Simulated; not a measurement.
# CdHgO2, PBE: a self-consistent calculation at fixed positions

Program: an electronic-structure code (development build), plane waves with its own PAW datasets. The cell is strained, with displaced atoms. It was generated, and needn't be a real material.

## Input

Lengths are in Å, energies in eV and positions fractional. Keys for the starting density, mixing and convergence are left out.

```yaml
crystal:
  lattice:
    - [2.908758, 1.680659, -0.090039]
    - [2.890127, -1.648638, 0.040207]
    - [0.17563, 0.22235, -5.87834]
  atoms:
    - { symbol: Cd, position: [0.961176, 0.030248, 0.008117] }
    - { symbol: Hg, position: [0.492291, 0.557888, 0.499543] }
    - { symbol: O, position: [0.322653, 0.317585, 0.219219] }
    - { symbol: O, position: [0.704532, 0.679661, 0.764648] }
kpoints:
  mp_grid: { grid: [6, 6, 3], shift: [0.5, 0.0, 0.5] }
magnetization:
  spin_polarized: false
scf:
  occupations: { method: fermi_dirac }
  lower_state_search: "off"
hamiltonian:
  pseudopotentials: { kind: paw }
  xc: pbe
basis:
  ecutwfc: 420
```

## Result

- Free energy: -23199.9487 eV per cell, -5799.9872 eV per atom (its zero depends on the PAW datasets)
- Energy extrapolated to zero smearing: -23199.9485 eV per cell
- Valence electrons: 52
- k-points at the start of the run: 54
- Spin: not polarised

Electrons near each atom are the smooth valence density's integral over a sphere (radii in Å: Cd 1.40, Hg 1.40, O 0.95). The spheres may overlap, only waves up to 11 Å⁻¹ are summed, and the values aren't ionic charges.

| Atom | Electrons |
|---|---|
| Cd 1 | 18.73 |
| Hg 2 | 18.89 |
| O 3 | 5.62 |
| O 4 | 5.67 |

Long-wave Fourier components of the smooth valence density, as its integral over the cell times exp(-iG·r), in electrons:

| h k l | d, Å | Re | Im |
|---|---|---|---|
| 0 0 1 | 5.864 | 1.90 | -0.86 |
| 0 0 2 | 2.932 | 16.9 | -2.12 |
| 1 1 0 | 2.897 | 18.6 | -2.57 |
| 1 0 0 | 2.893 | -2.44 | 2.85 |
| 0 1 0 | 2.871 | -1.99 | 1.75 |
| 1 0 1 | 2.687 | 15.4 | 3.25 |
| 1 1 1 | 2.638 | 6.68 | 3.32 |
| 0 1 -1 | 2.628 | 29.2 | -5.93 |
| 1 1 -1 | 2.559 | -4.58 | 5.41 |
| 0 1 1 | 2.532 | 14.0 | -7.02 |
| 1 0 -1 | 2.510 | 28.4 | 2.99 |
| 1 0 2 | 2.153 | 1.80 | 0.93 |
| 0 1 -2 | 2.102 | 6.20 | 1.77 |
| 1 1 2 | 2.101 | 23.7 | -2.94 |

This state isn't known to be the ground state.
